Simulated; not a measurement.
# W2Fe2O8, r2SCAN: a self-consistent calculation at fixed positions

Program: an electronic-structure code (development build), plane waves with its own PAW datasets. The cell is disordered. It was generated, and needn't be a real material.

## Input

Lengths are in Å, energies in eV and positions fractional. Keys for the starting density, mixing and convergence are left out.

```yaml
crystal:
  lattice:
    - [5.687398, 0.64363, 0.39192]
    - [-0.801166, 5.470821, -0.796558]
    - [-1.846893, -0.155273, 4.599358]
  atoms:
    - { symbol: W, position: [0.194881, 0.596848, 0.495899] }
    - { symbol: W, position: [0.741088, 0.476798, 0.69108] }
    - { symbol: Fe, position: [0.125911, 0.869091, 0.004168] }
    - { symbol: Fe, position: [0.899888, 0.01512, 0.407266] }
    - { symbol: O, position: [0.556287, 0.834696, 0.457926] }
    - { symbol: O, position: [0.733037, 0.531141, 0.195261] }
    - { symbol: O, position: [0.28809, 0.096618, 0.731864] }
    - { symbol: O, position: [0.517757, 0.729474, 0.985155] }
    - { symbol: O, position: [0.738692, 0.042659, 0.778761] }
    - { symbol: O, position: [0.946353, 0.279775, 0.111998] }
    - { symbol: O, position: [0.250963, 0.475732, 0.983305] }
    - { symbol: O, position: [0.30362, 0.24099, 0.224615] }
kpoints:
  mp_grid: { grid: [4, 3, 4], shift: [0.5, 0.0, 0.0] }
magnetization:
  spin_polarized: false
scf:
  occupations: { method: fermi_dirac }
  lower_state_search: "off"
hamiltonian:
  pseudopotentials: { kind: paw }
  xc: r2scan
basis:
  ecutwfc: 500
```

## Result

- Free energy: -34279.0578 eV per cell, -2856.5882 eV per atom (its zero depends on the PAW datasets)
- Energy extrapolated to zero smearing: -34278.8249 eV per cell
- Valence electrons: 108
- k-points at the start of the run: 24
- Spin: not polarised

Electrons near each atom are the smooth valence density's integral over a sphere (radii in Å: W 1.40, Fe 1.40, O 0.95). The spheres may overlap, only waves up to 11 Å⁻¹ are summed, and the values aren't ionic charges.

| Atom | Electrons |
|---|---|
| W 1 | 11.68 |
| W 2 | 11.64 |
| Fe 3 | 15.10 |
| Fe 4 | 15.04 |
| O 5 | 5.38 |
| O 6 | 5.38 |
| O 7 | 5.32 |
| O 8 | 5.34 |
| O 9 | 5.33 |
| O 10 | 5.41 |
| O 11 | 5.34 |
| O 12 | 5.33 |

Long-wave Fourier components of the smooth valence density, as the integral over the cell of the density times exp(-iG·r), in electrons:

| h k l | d, Å | Re | Im |
|---|---|---|---|
| 0 1 0 | 5.535 | 4.13 | 8.79 |
| 1 0 0 | 5.438 | 15.0 | -1.97 |
| 0 0 1 | 4.676 | 0.61 | -1.93 |
| 1 0 -1 | 4.276 | 3.16 | -4.33 |
| 1 -1 0 | 4.045 | 5.54 | 3.86 |
| 0 1 -1 | 3.823 | 0.21 | 4.56 |
| 1 1 0 | 3.732 | 15.8 | -3.15 |
| 1 1 -1 | 3.477 | 0.96 | -8.50 |
| 0 1 1 | 3.365 | -2.82 | -0.65 |
| 1 -1 -1 | 3.298 | -8.22 | -4.19 |
| 1 0 1 | 3.095 | -1.41 | -18.8 |
| 1 -1 1 | 2.866 | 7.02 | -20.1 |
| 0 2 0 | 2.767 | 17.0 | 1.65 |
| 2 0 -1 | 2.760 | -5.78 | -0.39 |

This state isn't known to be the ground state. Spin polarisation was switched off, and a magnetic state may lie much lower.
